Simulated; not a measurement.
# Ag4O4Ni2, r2SCAN: a self-consistent calculation at fixed positions

Program: an electronic-structure code (development build), plane waves with its own PAW datasets. The cell matches entry 1528977 of the Crystallography Open Database, at 0.965 times its volume per atom.

## Input

Lengths are in Å, energies in eV and positions fractional. Keys for the starting density, mixing and convergence are left out.

```yaml
crystal:
  lattice:
    - [2.88035135, 1.66297331, 15.87097409]
    - [-1.44017568, 0.83148665, 7.93548704]
    - [0.0, -1.66297331, 7.93548704]
  atoms:
    - { symbol: Ag, position: [0.10685, 0.2137, 0.2137] }
    - { symbol: Ag, position: [0.60685, 0.2137, 0.2137] }
    - { symbol: Ag, position: [0.39315, 0.7863, 0.7863] }
    - { symbol: Ag, position: [0.89315, 0.7863, 0.7863] }
    - { symbol: O, position: [0.1881, 0.3762, 0.3762] }
    - { symbol: O, position: [0.6881, 0.3762, 0.3762] }
    - { symbol: O, position: [0.3119, 0.6238, 0.6238] }
    - { symbol: O, position: [0.8119, 0.6238, 0.6238] }
    - { symbol: Ni, position: [0.0, 0.0, 0.0] }
    - { symbol: Ni, position: [0.5, 0.0, 0.0] }
kpoints:
  mp_grid: { grid: [4, 7, 7], shift: [0.0, 0.0, 0.0] }
magnetization:
  spin_polarized: true
scf:
  occupations: { method: fermi_dirac, width: 0.0167 }
hamiltonian:
  pseudopotentials: { kind: paw }
  xc: r2scan
basis:
  ecutwfc: 500
```

## Result

- Free energy: -44376.2259 eV per cell, -4437.6226 eV per atom (its zero depends on the PAW datasets)
- Energy extrapolated to zero smearing: -44376.2239 eV per cell
- Valence electrons: 136
- k-points at the start of the run: 60
- Spin: collinear
- Total spin moment of the cell: about 2.2 μB

Electrons near each atom are the smooth valence density's integral over a sphere (radii in Å: Ag 1.40, O 0.95, Ni 1.38). The spheres may overlap, only waves up to 11 Å⁻¹ are summed, and the values aren't ionic charges. The spin moments are the program's own, from other spheres that don't overlap.

| Atom | Electrons | Spin moment, μB |
|---|---|---|
| Ag 1 | 18.10 | 0.00 |
| Ag 2 | 18.10 | 0.00 |
| Ag 3 | 18.10 | 0.00 |
| Ag 4 | 18.10 | 0.00 |
| O 5 | 5.69 | -0.01 |
| O 6 | 5.69 | -0.01 |
| O 7 | 5.69 | -0.01 |
| O 8 | 5.69 | -0.01 |
| Ni 9 | 18.43 | 1.02 |
| Ni 10 | 18.43 | 1.02 |

Long-wave Fourier components of the smooth valence density, as its integral over the cell times exp(-iG·r), in electrons:

| h k l | d, Å | Re | Im |
|---|---|---|---|
| 2 1 1 | 7.936 | 5.18 | 0.00 |
| 4 2 2 | 3.968 | 17.4 | 0.00 |
| 6 3 3 | 2.645 | 53.3 | 0.00 |
| 0 0 1 | 2.481 | 23.2 | 0.00 |
| 0 1 0 | 2.481 | 23.2 | 0.00 |
| 2 0 0 | 2.481 | 23.2 | 0.00 |
| 2 1 0 | 2.441 | -13.8 | 0.00 |
| 2 0 1 | 2.441 | -13.8 | 0.00 |
| 0 1 1 | 2.441 | -13.8 | 0.00 |
| 2 1 2 | 2.301 | 33.3 | 0.00 |
| 2 2 1 | 2.301 | 33.3 | 0.00 |
| 4 1 1 | 2.301 | 33.3 | 0.00 |
| 4 2 1 | 2.210 | 67.3 | 0.00 |
| 4 1 2 | 2.210 | 67.3 | 0.00 |

This state isn't known to be the ground state.
